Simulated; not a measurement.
# I4C2H4, PBE: a self-consistent calculation at fixed positions

Program: an electronic-structure code (development build), plane waves with its own PAW datasets. The cell is strained, with displaced atoms. It was generated, and needn't be a real material.

## Input

Lengths are in Å, energies in eV and positions fractional. Keys for the starting density, mixing and convergence are left out.

```yaml
crystal:
  lattice:
    - [0.183456, -6.700811, 2.462202]
    - [3.6964, -0.088832, 2.502377]
    - [-3.631641, 0.110945, 7.407025]
  atoms:
    - { symbol: I, position: [0.735252, 0.684423, 0.6842] }
    - { symbol: I, position: [0.72563, 0.187687, 0.187335] }
    - { symbol: I, position: [0.272318, 0.062279, 0.049881] }
    - { symbol: I, position: [0.268222, 0.554075, 0.552919] }
    - { symbol: C, position: [0.99908, 0.499674, 0.498229] }
    - { symbol: C, position: [0.99834, 0.994319, 0.998316] }
    - { symbol: H, position: [0.001592, 0.606405, 0.382903] }
    - { symbol: H, position: [0.00107, 0.110356, 0.88558] }
    - { symbol: H, position: [0.999951, 0.266363, 0.497763] }
    - { symbol: H, position: [0.999711, 0.771493, 0.990529] }
kpoints:
  mp_grid: { grid: [3, 4, 3], shift: [0.5, 0.0, 0.5] }
magnetization:
  spin_polarized: false
scf:
  occupations: { method: fermi_dirac }
  lower_state_search: "off"
hamiltonian:
  pseudopotentials: { kind: paw }
  xc: pbe
basis:
  ecutwfc: 420
```

## Result

- Free energy: -30615.5346 eV per cell, -3061.5535 eV per atom (its zero depends on the PAW datasets)
- Energy extrapolated to zero smearing: -30615.5346 eV per cell
- Valence electrons: 80
- k-points at the start of the run: 19
- Spin: not polarised

Electrons near each atom are the smooth valence density's integral over a sphere (radii in Å: I 1.40, C 1.06, H 0.66). The spheres may overlap, only waves up to 11 Å⁻¹ are summed, and the values aren't ionic charges.

| Atom | Electrons |
|---|---|
| I 1 | 15.12 |
| I 2 | 15.07 |
| I 3 | 15.07 |
| I 4 | 15.10 |
| C 5 | 4.30 |
| C 6 | 4.28 |
| H 7 | 0.99 |
| H 8 | 1.00 |
| H 9 | 0.94 |
| H 10 | 0.99 |

Long-wave Fourier components of the smooth valence density, as its integral over the cell times exp(-iG·r), in electrons:

| h k l | d, Å | Re | Im |
|---|---|---|---|
| 0 0 1 | 7.883 | -0.17 | 0.19 |
| 1 0 0 | 6.700 | 3.10 | 0.04 |
| 1 0 1 | 5.933 | -0.37 | 0.60 |
| 1 0 -1 | 4.549 | -0.85 | -1.15 |
| 0 1 0 | 4.329 | -0.46 | -0.64 |
| 1 1 0 | 4.030 | -1.09 | 0.96 |
| 1 1 1 | 3.978 | 9.14 | -29.8 |
| 0 0 2 | 3.942 | 10.0 | -30.7 |
| 0 1 1 | 3.924 | 9.28 | -31.4 |
| 1 0 2 | 3.871 | 9.82 | -30.1 |
| 0 1 -1 | 3.676 | 52.6 | -0.99 |
| 2 0 1 | 3.424 | -0.70 | -0.33 |
| 2 0 0 | 3.350 | -35.2 | 0.26 |
| 1 -1 0 | 3.339 | 0.03 | -0.84 |

This state isn't known to be the ground state.
